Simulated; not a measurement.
# Tm2Ba2Te8, PBE: a self-consistent calculation at fixed positions

Program: an electronic-structure code (development build), plane waves with its own PAW datasets. The cell is a known structure type with other elements put in, then strained and with its atoms displaced. It was generated, and needn't be a real material.

## Input

Lengths are in Å, energies in eV and positions fractional. Keys for the starting density, mixing and convergence are left out.

```yaml
crystal:
  lattice:
    - [0.001508, 6.07728, 0.024701]
    - [4.899139, -3.013031, 6.087776]
    - [5.064769, 3.01551, -6.00518]
  atoms:
    - { symbol: Tm, position: [0.374176, 0.511345, 0.79186] }
    - { symbol: Tm, position: [0.627776, 0.49396, 0.235142] }
    - { symbol: Ba, position: [0.169265, 0.912886, 0.686224] }
    - { symbol: Ba, position: [0.914887, 0.120573, 0.306631] }
    - { symbol: Te, position: [0.392678, 0.244484, 0.977001] }
    - { symbol: Te, position: [0.106436, 0.748356, 0.035766] }
    - { symbol: Te, position: [0.623076, 0.760716, 0.046123] }
    - { symbol: Te, position: [0.906662, 0.240057, 0.951052] }
    - { symbol: Te, position: [0.883589, 0.451591, 0.668948] }
    - { symbol: Te, position: [0.115667, 0.552411, 0.360338] }
    - { symbol: Te, position: [0.371327, 0.223396, 0.448421] }
    - { symbol: Te, position: [0.610449, 0.751124, 0.553309] }
kpoints:
  mp_grid: { grid: [4, 3, 3], shift: [0.5, 0.5, 0.5] }
magnetization:
  spin_polarized: false
scf:
  occupations: { method: fermi_dirac }
  lower_state_search: "off"
hamiltonian:
  pseudopotentials: { kind: paw }
  xc: pbe
basis:
  ecutwfc: 420
```

## Result

- Free energy: -93572.9759 eV per cell, -7797.7480 eV per atom (its zero depends on the PAW datasets)
- Energy extrapolated to zero smearing: -93572.5461 eV per cell
- Valence electrons: 194
- k-points at the start of the run: 18
- Spin: not polarised

Electrons near each atom are the smooth valence density's integral over a sphere (radii in Å: Tm 1.40, Ba 1.40, Te 1.40). The spheres may overlap, only waves up to 11 Å⁻¹ are summed, and the values aren't ionic charges.

| Atom | Electrons |
|---|---|
| Tm 1 | 20.97 |
| Tm 2 | 20.96 |
| Ba 3 | 7.42 |
| Ba 4 | 7.45 |
| Te 5 | 14.18 |
| Te 6 | 14.16 |
| Te 7 | 14.14 |
| Te 8 | 14.13 |
| Te 9 | 14.15 |
| Te 10 | 14.17 |
| Te 11 | 14.25 |
| Te 12 | 14.25 |

Long-wave Fourier components of the smooth valence density, as its integral over the cell times exp(-iG·r), in electrons:

| h k l | d, Å | Re | Im |
|---|---|---|---|
| 0 0 1 | 7.716 | 13.8 | -0.03 |
| 0 1 0 | 7.677 | -52.5 | -0.12 |
| 0 1 -1 | 6.059 | 2.24 | 0.14 |
| 1 0 0 | 5.450 | -16.8 | -3.34 |
| 1 -1 1 | 5.415 | -12.6 | -2.32 |
| 1 0 1 | 5.190 | 16.2 | 1.42 |
| 1 -1 0 | 5.187 | 21.4 | -0.06 |
| 0 1 1 | 4.982 | 4.08 | -1.13 |
| 1 0 -1 | 3.959 | -13.5 | -0.30 |
| 1 1 0 | 3.950 | 5.35 | -5.54 |
| 1 -1 2 | 3.933 | -18.3 | 1.55 |
| 1 -2 1 | 3.922 | 5.05 | 0.57 |
| 0 0 2 | 3.858 | 9.34 | 5.30 |
| 0 2 0 | 3.838 | -11.0 | -6.68 |

This state isn't known to be the ground state.
